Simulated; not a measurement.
# Rh2LuSi2, LDA +U: a self-consistent calculation at fixed positions

Program: an electronic-structure code (development build), plane waves with its own PAW datasets. The cell is strained, with displaced atoms. It was generated, and needn't be a real material.

## Input

Lengths are in Å, energies in eV and positions fractional. Keys for the starting density, mixing and convergence are left out.

```yaml
crystal:
  lattice:
    - [-0.005531, 4.036678, -0.019103]
    - [4.012364, -0.005531, -0.007258]
    - [2.012372, 2.039142, -4.968265]
  atoms:
    - { symbol: Rh, position: [0.741633, 0.2642, 0.475357], spin: 1, spin_axis: [0.35089, 0.35555, -0.86629] }
    - { symbol: Rh, position: [0.220617, 0.770753, 0.476143], spin: -1, spin_axis: [0.35089, 0.35555, -0.86629] }
    - { symbol: Lu, position: [0.98146, 0.071956, 0.979654] }
    - { symbol: Si, position: [0.365872, 0.302672, 0.286855] }
    - { symbol: Si, position: [0.656529, 0.682289, 0.682745] }
kpoints:
  mp_grid: { grid: [5, 5, 4], shift: [0.5, 0.5, 0.5] }
magnetization:
  noncollinear: true
  spin_orbit: false
scf:
  occupations: { method: fermi_dirac, width: 0.0193 }
hamiltonian:
  pseudopotentials: { kind: paw }
  xc: lda
  hubbard:
    projectors: all-electron-ortho-atomic
    sites: [{ species: Rh, l: d, u: 3.75, j: 0.98 }]
basis:
  ecutwfc: 420
```

## Result

- Free energy: -28267.2179 eV per cell, -5653.4436 eV per atom (its zero depends on the PAW datasets)
- Energy extrapolated to zero smearing: -28267.2162 eV per cell
- Valence electrons: 67
- k-points at the start of the run: 100
- Spin: spinor wavefunctions
- Total spin moment of the cell: about (0.0, 0.0, -0.1) μB

Electrons near each atom are the smooth valence density's integral over a sphere (radii in Å: Rh 1.40, Lu 1.40, Si 1.40). The spheres may overlap, only waves up to 11 Å⁻¹ are summed, and the values aren't ionic charges. The spin moments are the program's own, under a smooth weight round each atom that overlaps its neighbours', so an atom can show some of a neighbour's spin and they needn't add up to the total.

| Atom | Electrons | Spin moment (x, y, z), μB |
|---|---|---|
| Rh 1 | 17.03 | 0.01, 0.01, -0.03 |
| Rh 2 | 17.12 | 0.02, 0.02, -0.04 |
| Lu 3 | 22.81 | 0.00, 0.00, 0.00 |
| Si 4 | 4.75 | 0.00, 0.00, -0.01 |
| Si 5 | 4.33 | 0.00, 0.00, -0.01 |

Eigenvalues of the Hubbard occupation matrices (spin and orbital together):

- Rh 1 4d: 0.79 0.81 0.85 0.86 0.87 0.87 0.88 0.88 0.88 0.88
- Rh 2 4d: 0.79 0.83 0.84 0.85 0.87 0.87 0.88 0.88 0.89 0.89

Long-wave Fourier components of the smooth valence density, as its integral over the cell times exp(-iG·r), in electrons:

| h k l | d, Å | Re | Im |
|---|---|---|---|
| 0 0 1 | 4.955 | -8.69 | -1.78 |
| 1 0 1 | 3.751 | 15.1 | 4.19 |
| 1 0 0 | 3.726 | 18.5 | 2.59 |
| 0 1 1 | 3.724 | 14.9 | -6.56 |
| 0 1 0 | 3.714 | 16.5 | -8.53 |
| 1 -1 0 | 2.850 | -4.32 | 3.98 |
| 1 1 1 | 2.842 | -2.32 | -6.63 |
| 1 0 2 | 2.568 | 16.7 | 6.22 |
| 0 1 2 | 2.555 | 16.7 | -2.65 |
| 0 1 -1 | 2.546 | 13.7 | -8.41 |
| 1 0 -1 | 2.545 | 15.3 | -0.33 |
| 0 0 2 | 2.477 | 30.7 | 8.98 |
| 1 1 2 | 2.475 | 31.8 | 4.28 |
| 1 -1 1 | 2.475 | 27.4 | 16.4 |

This state isn't known to be the ground state.
